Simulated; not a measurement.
# Ni2Cl4, r2SCAN +U: a self-consistent calculation at fixed positions

Program: an electronic-structure code (development build), plane waves with its own PAW datasets. The cell is strained, with displaced atoms. It was generated, and needn't be a real material.

## Input

Lengths are in Å, energies in eV and positions fractional. Keys for the starting density, mixing and convergence are left out.

```yaml
crystal:
  lattice:
    - [5.136525, 3.039853, 0.020485]
    - [-1.681163, 2.98614, 0.008954]
    - [-0.005905, -1.976948, 5.714314]
  atoms:
    - { symbol: Ni, position: [0.007899, 0.994673, 0.012442] }
    - { symbol: Ni, position: [0.454223, 0.525134, 0.02582] }
    - { symbol: Cl, position: [0.096721, 0.415541, 0.7316] }
    - { symbol: Cl, position: [0.663209, 0.858476, 0.720731] }
    - { symbol: Cl, position: [0.351308, 0.164938, 0.247466] }
    - { symbol: Cl, position: [0.897114, 0.570594, 0.245145] }
kpoints:
  mp_grid: { grid: [3, 6, 3], shift: [0.5, 0.5, 0.5] }
magnetization:
  spin_polarized: true
scf:
  occupations: { method: fermi_dirac }
hamiltonian:
  pseudopotentials: { kind: paw }
  xc: r2scan
  hubbard:
    projectors: all-electron-ortho-atomic
    sites:
      - { species: Ni, l: d, u_eff: 3.66 }
      - { species: Cl, l: p, u_eff: 0.0 }
    v: [{ species: [Ni, Cl], l: [d, p], v: 0.46, r_cut: 2.665 }]
basis:
  ecutwfc: 500
```

## Result

- Free energy: -16028.3960 eV per cell, -2671.3993 eV per atom (its zero depends on the PAW datasets)
- Energy extrapolated to zero smearing: -16028.3960 eV per cell
- Valence electrons: 64
- k-points at the start of the run: 27
- Spin: collinear
- Total spin moment of the cell: about -4.0 μB

Electrons near each atom are the smooth valence density's integral over a sphere (radii in Å: Ni 1.38, Cl 1.28). The spheres may overlap, only waves up to 11 Å⁻¹ are summed, and the values aren't ionic charges. The spin moments are the program's own, from other spheres that don't overlap.

| Atom | Electrons | Spin moment, μB |
|---|---|---|
| Ni 1 | 17.41 | -1.64 |
| Ni 2 | 17.01 | -1.68 |
| Cl 3 | 6.26 | -0.14 |
| Cl 4 | 6.20 | -0.12 |
| Cl 5 | 6.35 | -0.12 |
| Cl 6 | 6.30 | -0.12 |

Long-wave Fourier components of the smooth valence density, as its integral over the cell times exp(-iG·r), in electrons:

| h k l | d, Å | Re | Im |
|---|---|---|---|
| 1 0 0 | 5.886 | 3.67 | -4.88 |
| 0 0 1 | 5.722 | 30.8 | -3.87 |
| 1 0 -1 | 4.489 | 4.15 | -7.16 |
| 1 0 1 | 3.802 | -1.98 | -3.74 |
| 0 1 0 | 3.287 | -2.25 | 2.04 |
| 0 1 -1 | 3.277 | 2.53 | 0.52 |
| 1 1 -1 | 2.950 | 27.9 | 4.49 |
| 2 0 0 | 2.943 | 23.8 | 6.20 |
| 1 -1 0 | 2.902 | 24.5 | 4.73 |
| 0 0 2 | 2.861 | 12.6 | -8.56 |
| 1 1 0 | 2.838 | 13.3 | 1.87 |
| 2 0 -1 | 2.812 | 10.9 | 9.87 |
| 1 -1 1 | 2.784 | 13.8 | 0.51 |
| 1 0 -2 | 2.758 | 0.24 | -6.15 |

This state isn't known to be the ground state.
